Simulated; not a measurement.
# BaTiO3, HSE06: a self-consistent calculation at fixed positions

Program: an electronic-structure code (development build), plane waves with its own PAW datasets. The cell matches entry 9014074 of the Crystallography Open Database, at 1.043 times its volume per atom.

## Input

Lengths are in Å, energies in eV and positions fractional. Keys for the starting density, mixing and convergence are left out.

```yaml
crystal:
  lattice:
    - [4.06101, 0.0, 0.0]
    - [0.010273, 4.061, 0.0]
    - [0.010273, 0.010253, 4.060979]
  atoms:
    - { symbol: Ba, position: [0.0, 0.0, 0.0] }
    - { symbol: Ti, position: [0.487, 0.487, 0.487], spin: 1.0 }
    - { symbol: O, position: [0.5092, 0.5092, 0.0189] }
    - { symbol: O, position: [0.0189, 0.5092, 0.5092] }
    - { symbol: O, position: [0.5092, 0.0189, 0.5092] }
kpoints:
  mp_grid: { grid: [3, 3, 3], shift: [0, 0, 0] }
magnetization:
  spin_polarized: true
scf:
  occupations: { method: fermi_dirac, width: 0.0235 }
hamiltonian:
  pseudopotentials: { kind: paw }
  xc: hse06
basis:
  ecutwfc: 420
```

## Result

The hybrid ran on the mesh above. Its free energy and density were then corrected to a 5×5×5 mesh, by adding the change that a PBE run showed between the two meshes.

- Free energy: -10163.4403 eV per cell, -2032.6881 eV per atom (its zero depends on the PAW datasets)
- Valence electrons: 40
- k-points at the start of the run: 6
- Spin: collinear, with every site's spin moment under 0.01 μB

Electrons near each atom are the smooth valence density's integral over a sphere (radii in Å: Ba 1.40, Ti 1.40, O 0.95). The spheres may overlap, only waves up to 11 Å⁻¹ are summed, and the values aren't ionic charges.

| Atom | Electrons |
|---|---|
| Ba 1 | 7.40 |
| Ti 2 | 11.59 |
| O 3 | 5.73 |
| O 4 | 5.73 |
| O 5 | 5.73 |

Long-wave Fourier components of the smooth valence density, as its integral over the cell times exp(-iG·r), in electrons:

| h k l | d, Å | Re | Im |
|---|---|---|---|
| 1 0 0 | 4.061 | -8.49 | -0.74 |
| 0 0 1 | 4.061 | -8.49 | -0.74 |
| 0 1 0 | 4.061 | -8.49 | -0.74 |
| 1 0 1 | 2.875 | 5.59 | 2.22 |
| 1 1 0 | 2.875 | 5.59 | 2.22 |
| 0 1 1 | 2.875 | 5.59 | 2.22 |
| 0 1 -1 | 2.868 | 5.55 | 0.00 |
| 1 0 -1 | 2.868 | 5.55 | 0.00 |
| 1 -1 0 | 2.868 | 5.55 | 0.00 |
| 1 1 1 | 2.350 | 7.19 | -4.04 |
| 1 1 -1 | 2.343 | 7.27 | -1.35 |
| 1 -1 1 | 2.343 | 7.27 | -1.35 |
| 1 -1 -1 | 2.343 | 7.27 | 1.35 |
| 2 0 0 | 2.030 | 14.9 | -0.69 |

This state isn't known to be the ground state. A hybrid can settle in a wrong state on a partly filled d or f shell, so these values are doubtful.
